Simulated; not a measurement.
# Ge2W, LDA: a self-consistent calculation at fixed positions

Program: an electronic-structure code (development build), plane waves with its own PAW datasets. The cell matches entry 1533014 of the Crystallography Open Database, at 0.999 times its volume per atom.

## Input

Lengths are in Å, energies in eV and positions fractional. Keys for the starting density, mixing and convergence are left out.

```yaml
crystal:
  lattice:
    - [0.0, 3.318339, 0.0]
    - [3.318339, 0.0, 0.0]
    - [1.659169, 1.659169, -4.09395]
  atoms:
    - { symbol: Ge, position: [0.3333, 0.3333, 0.3334] }
    - { symbol: Ge, position: [0.6667, 0.6667, 0.6666] }
    - { symbol: W, position: [0.0, 0.0, 0.0] }
kpoints:
  mp_grid: { grid: [6, 6, 5], shift: [0.5, 0.5, 0.0] }
magnetization:
  spin_polarized: false
scf:
  occupations: { method: fermi_dirac }
  lower_state_search: "off"
hamiltonian:
  pseudopotentials: { kind: paw }
  xc: lda
basis:
  ecutwfc: 420
```

## Result

- Free energy: -18561.3367 eV per cell, -6187.1122 eV per atom (its zero depends on the PAW datasets)
- Energy extrapolated to zero smearing: -18561.3172 eV per cell
- Valence electrons: 42
- k-points at the start of the run: 54
- Spin: not polarised

Electrons near each atom are the smooth valence density's integral over a sphere (radii in Å: Ge 1.40, W 1.40). The spheres may overlap, only waves up to 11 Å⁻¹ are summed, and the values aren't ionic charges.

| Atom | Electrons |
|---|---|
| Ge 1 | 13.38 |
| Ge 2 | 13.38 |
| W 3 | 12.60 |

Long-wave Fourier components of the smooth valence density, as its integral over the cell times exp(-iG·r), in electrons:

| h k l | d, Å | Re | Im |
|---|---|---|---|
| 0 0 1 | 4.094 | -1.48 | 0.00 |
| 0 1 0 | 3.075 | -2.24 | 0.00 |
| 0 1 1 | 3.075 | -2.24 | 0.00 |
| 1 0 0 | 3.075 | -2.24 | 0.00 |
| 1 0 1 | 3.075 | -2.24 | 0.00 |
| 1 1 1 | 2.346 | 21.7 | 0.00 |
| 1 -1 0 | 2.346 | 21.7 | 0.00 |
| 0 1 2 | 2.108 | 19.5 | 0.00 |
| 0 1 -1 | 2.108 | 19.5 | 0.00 |
| 1 0 2 | 2.108 | 19.5 | 0.00 |
| 1 0 -1 | 2.108 | 19.5 | 0.00 |
| 0 0 2 | 2.047 | -3.50 | 0.00 |
| 1 1 0 | 2.036 | -3.40 | 0.00 |
| 1 1 2 | 2.036 | -3.40 | 0.00 |

This state isn't known to be the ground state.
